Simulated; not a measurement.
# Sr2Ni2O3, PBE +U: a self-consistent calculation at fixed positions

Program: an electronic-structure code (development build), plane waves with its own PAW datasets. The cell is a crystal's, with a point defect. It was generated, and needn't be a real material.

## Input

Lengths are in Å, energies in eV and positions fractional. Keys for the starting density, mixing and convergence are left out.

```yaml
crystal:
  lattice:
    - [3.566831, 0.008296, 0.007723]
    - [1.764462, -8.187924, -0.018267]
    - [-0.008443, -0.010589, -3.92877]
  atoms:
    - { symbol: Sr, position: [0.317674, 0.344168, 0.749637] }
    - { symbol: Sr, position: [0.644698, 0.65788, 0.26418] }
    - { symbol: Ni, position: [0.091441, 0.877817, 0.732944], spin: 2.0 }
    - { symbol: Ni, position: [0.899098, 0.097434, 0.203257], spin: 2.0 }
    - { symbol: O, position: [0.963855, 0.10212, 0.752044] }
    - { symbol: O, position: [0.091748, 0.894599, 0.212702] }
    - { symbol: O, position: [0.797831, 0.343533, 0.276617] }
kpoints:
  mp_grid: { grid: [5, 3, 5], shift: [0.5, 0.5, 0.0] }
magnetization:
  spin_polarized: true
scf:
  occupations: { method: fermi_dirac, width: 0.1066 }
hamiltonian:
  pseudopotentials: { kind: paw }
  xc: pbe
  hubbard:
    projectors: all-electron-ortho-atomic
    sites: [{ species: Ni, l: d, u_eff: 5.23 }]
basis:
  ecutwfc: 420
```

## Result

- Free energy: -20467.5130 eV per cell, -2923.9304 eV per atom (its zero depends on the PAW datasets)
- Energy extrapolated to zero smearing: -20467.4897 eV per cell
- Valence electrons: 74
- k-points at the start of the run: 38
- Spin: collinear
- Total spin moment of the cell: about 0.5 μB

Electrons near each atom are the smooth valence density's integral over a sphere (radii in Å: Sr 1.40, Ni 1.38, O 0.95). The spheres may overlap, only waves up to 11 Å⁻¹ are summed, and the values aren't ionic charges. The spin moments are the program's own, from other spheres that don't overlap.

| Atom | Electrons | Spin moment, μB |
|---|---|---|
| Sr 1 | 8.08 | -0.01 |
| Sr 2 | 8.11 | -0.03 |
| Ni 3 | 18.07 | 0.68 |
| Ni 4 | 18.59 | 0.01 |
| O 5 | 5.73 | 0.03 |
| O 6 | 5.78 | -0.06 |
| O 7 | 5.61 | 0.01 |

Long-wave Fourier components of the smooth valence density, as its integral over the cell times exp(-iG·r), in electrons:

| h k l | d, Å | Re | Im |
|---|---|---|---|
| 0 1 0 | 8.192 | 22.9 | -2.62 |
| 0 2 0 | 4.096 | 1.36 | 6.01 |
| 0 0 1 | 3.929 | 2.57 | -4.13 |
| 0 1 1 | 3.550 | -3.10 | -0.64 |
| 0 1 -1 | 3.535 | 11.1 | -4.46 |
| 1 0 0 | 3.489 | 28.3 | 3.14 |
| 1 1 0 | 3.482 | 36.3 | -2.83 |
| 1 -1 0 | 2.993 | 16.4 | -1.40 |
| 1 2 0 | 2.980 | 28.8 | 3.31 |
| 0 2 1 | 2.843 | -18.7 | -6.44 |
| 0 2 -1 | 2.828 | 22.6 | -2.44 |
| 0 3 0 | 2.731 | -2.95 | -4.07 |
| 1 0 -1 | 2.615 | -18.8 | 0.35 |
| 1 1 -1 | 2.610 | 13.3 | 3.93 |

This state isn't known to be the ground state.
